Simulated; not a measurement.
# Nb2Ag2Cl4, PBEsol: a self-consistent calculation at fixed positions

Program: an electronic-structure code (development build), plane waves with its own PAW datasets. The cell is a known structure type with other elements put in, at an estimated volume. It was generated, and needn't be a real material.

## Input

Lengths are in Å, energies in eV and positions fractional. Keys for the starting density, mixing and convergence are left out.

```yaml
crystal:
  lattice:
    - [0.0, 3.97098713, 0.0]
    - [8.63314553, -1.98549307, 0.0]
    - [0.0, 0.0, -5.16140585]
  atoms:
    - { symbol: Nb, position: [0.583, 0.166, 0.75] }
    - { symbol: Nb, position: [0.417, 0.834, 0.25] }
    - { symbol: Ag, position: [0.2, 0.4, 0.25] }
    - { symbol: Ag, position: [0.8, 0.6, 0.75] }
    - { symbol: Cl, position: [0.929, 0.858, 0.75] }
    - { symbol: Cl, position: [0.071, 0.142, 0.25] }
    - { symbol: Cl, position: [0.22, 0.44, 0.75] }
    - { symbol: Cl, position: [0.78, 0.56, 0.25] }
kpoints:
  mp_grid: { grid: [5, 2, 4], shift: [0.0, 0.0, 0.5] }
magnetization:
  spin_polarized: false
scf:
  occupations: { method: cold, width: 0.1196 }
  lower_state_search: "off"
hamiltonian:
  pseudopotentials: { kind: paw }
  xc: pbesol
basis:
  ecutwfc: 420
```

## Result

- Free energy: -28271.5484 eV per cell, -3533.9436 eV per atom (its zero depends on the PAW datasets)
- Energy extrapolated to zero smearing: -28271.5480 eV per cell
- Valence electrons: 92
- k-points at the start of the run: 12
- Spin: not polarised

Electrons near each atom are the smooth valence density's integral over a sphere (radii in Å: Nb 1.40, Ag 1.40, Cl 1.28). The spheres may overlap, only waves up to 11 Å⁻¹ are summed, and the values aren't ionic charges.

| Atom | Electrons |
|---|---|
| Nb 1 | 10.85 |
| Nb 2 | 10.85 |
| Ag 3 | 18.32 |
| Ag 4 | 18.32 |
| Cl 5 | 6.21 |
| Cl 6 | 6.21 |
| Cl 7 | 6.33 |
| Cl 8 | 6.33 |

Long-wave Fourier components of the smooth valence density, as its integral over the cell times exp(-iG·r), in electrons:

| h k l | d, Å | Re | Im |
|---|---|---|---|
| 0 1 0 | 8.633 | -20.9 | 0.00 |
| 0 1 1 | 4.430 | -6.49 | 0.00 |
| 0 1 -1 | 4.430 | 6.49 | 0.00 |
| 0 2 0 | 4.317 | 5.75 | 0.00 |
| 1 0 0 | 3.870 | 4.36 | 0.00 |
| 1 -1 0 | 3.870 | 4.35 | 0.00 |
| 0 2 1 | 3.311 | 25.5 | 0.00 |
| 0 2 -1 | 3.311 | -25.5 | 0.00 |
| 1 1 0 | 3.268 | -24.2 | 0.00 |
| 1 -2 0 | 3.268 | -24.2 | 0.00 |
| 1 0 1 | 3.096 | -27.4 | 0.00 |
| 1 0 -1 | 3.096 | 27.4 | 0.00 |
| 1 -1 1 | 3.096 | 27.4 | 0.00 |
| 1 -1 -1 | 3.096 | -27.4 | 0.00 |

This state isn't known to be the ground state.
